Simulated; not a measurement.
# RbHgN3O6, PBE: a self-consistent calculation at fixed positions

Program: an electronic-structure code (development build), plane waves with its own PAW datasets. The cell is strained, with displaced atoms. It was generated, and needn't be a real material.

## Input

Lengths are in Å, energies in eV and positions fractional. Keys for the starting density, mixing and convergence are left out.

```yaml
crystal:
  lattice:
    - [5.502058, -0.124567, 0.067657]
    - [-0.124567, 5.511074, 0.01535]
    - [0.067657, 0.01535, 5.476746]
  atoms:
    - { symbol: Rb, position: [0.987579, 0.010961, 0.016604] }
    - { symbol: Hg, position: [0.509765, 0.4943, 0.455506] }
    - { symbol: "N", position: [0.009282, 0.50386, 0.507417] }
    - { symbol: "N", position: [0.496658, 0.003807, 0.501912] }
    - { symbol: "N", position: [0.500344, 0.511475, 0.992851] }
    - { symbol: O, position: [0.03428, 0.24304, 0.495087] }
    - { symbol: O, position: [0.014921, 0.750079, 0.47258] }
    - { symbol: O, position: [0.509467, 0.009983, 0.224608] }
    - { symbol: O, position: [0.503153, 0.993768, 0.781287] }
    - { symbol: O, position: [0.229149, 0.497864, 0.004068] }
    - { symbol: O, position: [0.765392, 0.51257, 0.001952] }
kpoints:
  mp_grid: { grid: [4, 3, 4], shift: [0.0, 0.0, 0.5] }
magnetization:
  spin_polarized: false
scf:
  occupations: { method: fermi_dirac }
  lower_state_search: "off"
hamiltonian:
  pseudopotentials: { kind: paw }
  xc: pbe
basis:
  ecutwfc: 420
```

## Result

- Free energy: -21613.0191 eV per cell, -1964.8199 eV per atom (its zero depends on the PAW datasets)
- Energy extrapolated to zero smearing: -21612.8016 eV per cell
- Valence electrons: 80
- k-points at the start of the run: 24
- Spin: not polarised

Electrons near each atom are the smooth valence density's integral over a sphere (radii in Å: Rb 1.40, Hg 1.40, N 1.02, O 0.95). The spheres may overlap, only waves up to 11 Å⁻¹ are summed, and the values aren't ionic charges.

| Atom | Electrons |
|---|---|
| Rb 1 | 7.47 |
| Hg 2 | 18.44 |
| N 3 | 5.02 |
| N 4 | 4.63 |
| N 5 | 4.77 |
| O 6 | 5.48 |
| O 7 | 5.59 |
| O 8 | 5.43 |
| O 9 | 5.40 |
| O 10 | 5.43 |
| O 11 | 5.47 |

Long-wave Fourier components of the smooth valence density, as its integral over the cell times exp(-iG·r), in electrons:

| h k l | d, Å | Re | Im |
|---|---|---|---|
| 0 1 0 | 5.507 | -14.2 | -0.56 |
| 1 0 0 | 5.497 | -13.5 | 0.03 |
| 0 0 1 | 5.475 | -11.8 | -6.24 |
| 1 -1 0 | 3.982 | 6.92 | -0.33 |
| 1 0 1 | 3.928 | 6.19 | 3.96 |
| 0 1 1 | 3.895 | 7.74 | 4.11 |
| 0 1 -1 | 3.870 | 7.70 | -2.47 |
| 1 0 -1 | 3.832 | 5.44 | -1.08 |
| 1 1 0 | 3.805 | 4.72 | 0.18 |
| 1 -1 1 | 3.241 | -2.52 | -1.77 |
| 1 -1 -1 | 3.200 | -0.24 | 6.39 |
| 1 1 1 | 3.157 | 0.06 | -4.12 |
| 1 1 -1 | 3.093 | -2.41 | 4.13 |
| 0 2 0 | 2.753 | 31.5 | -1.44 |

This state isn't known to be the ground state.
